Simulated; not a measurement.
# Ti4Te8, PBE: a self-consistent calculation at fixed positions

Program: an electronic-structure code (development build), plane waves with its own PAW datasets. The cell is a slab in vacuum. It was generated, and needn't be a real material.

## Input

Lengths are in Å, energies in eV and positions fractional. Keys for the starting density, mixing and convergence are left out.

```yaml
crystal:
  lattice:
    - [13.762894, 0.0, 0.0]
    - [-0.003781, -7.04421, 0.0]
    - [0.0, 0.0, 20.65628164]
  atoms:
    - { symbol: Ti, position: [0.984847, 0.405949, 0.50518854] }
    - { symbol: Ti, position: [0.489172, 0.23325, 0.54720076] }
    - { symbol: Ti, position: [0.007944, 0.803767, 0.48780392] }
    - { symbol: Ti, position: [0.484725, 0.065727, 0.43407674] }
    - { symbol: Te, position: [0.103028, 0.106311, 0.52925731] }
    - { symbol: Te, position: [0.589873, 0.532616, 0.51478258] }
    - { symbol: Te, position: [0.327258, 0.301823, 0.46440244] }
    - { symbol: Te, position: [0.844722, 0.376988, 0.56592327] }
    - { symbol: Te, position: [0.38794, 0.811533, 0.46014474] }
    - { symbol: Te, position: [0.903982, 0.150505, 0.4341971] }
    - { symbol: Te, position: [0.142134, 0.583614, 0.54301581] }
    - { symbol: Te, position: [0.636289, 0.034867, 0.50948063] }
kpoints:
  mp_grid: { grid: [2, 3, 1], shift: [0.0, 0.5, 0.0] }
magnetization:
  spin_polarized: false
scf:
  occupations: { method: fermi_dirac }
hamiltonian:
  pseudopotentials: { kind: paw }
  xc: pbe
basis:
  ecutwfc: 420
efield:
  axis: 3
  dipole_correction: true
```

## Result

- Free energy: -65834.6509 eV per cell, -5486.2209 eV per atom (its zero depends on the PAW datasets)
- Energy extrapolated to zero smearing: -65834.4204 eV per cell
- Valence electrons: 176
- k-points at the start of the run: 4
- Spin: not polarised

Electrons near each atom are the smooth valence density's integral over a sphere (radii in Å: Ti 1.40, Te 1.40). The spheres may overlap, only waves up to 11 Å⁻¹ are summed, and the values aren't ionic charges.

| Atom | Electrons |
|---|---|
| Ti 1 | 11.25 |
| Ti 2 | 10.85 |
| Ti 3 | 10.65 |
| Ti 4 | 11.13 |
| Te 5 | 14.11 |
| Te 6 | 14.01 |
| Te 7 | 14.03 |
| Te 8 | 14.19 |
| Te 9 | 14.19 |
| Te 10 | 14.11 |
| Te 11 | 14.14 |
| Te 12 | 14.15 |

Long-wave Fourier components of the smooth valence density, as its integral over the cell times exp(-iG·r), in electrons:

| h k l | d, Å | Re | Im |
|---|---|---|---|
| 0 0 1 | 20.656 | -168 | 0.30 |
| 1 0 0 | 13.763 | 1.40 | -4.89 |
| 1 0 1 | 11.454 | -4.96 | 12.0 |
| 1 0 -1 | 11.454 | 3.05 | -1.34 |
| 0 0 2 | 10.328 | 144 | -1.04 |
| 1 0 2 | 8.261 | 7.19 | -18.6 |
| 1 0 -2 | 8.261 | -7.47 | 5.77 |
| 0 1 0 | 7.044 | 3.13 | -34.5 |
| 0 0 3 | 6.885 | -112 | 2.45 |
| 2 0 0 | 6.881 | 40.6 | 2.10 |
| 0 1 1 | 6.667 | -1.24 | 18.3 |
| 0 1 -1 | 6.667 | -4.14 | 45.3 |
| 2 0 1 | 6.529 | -24.5 | -3.78 |
| 2 0 -1 | 6.529 | -53.7 | 4.33 |

This state isn't known to be the ground state.
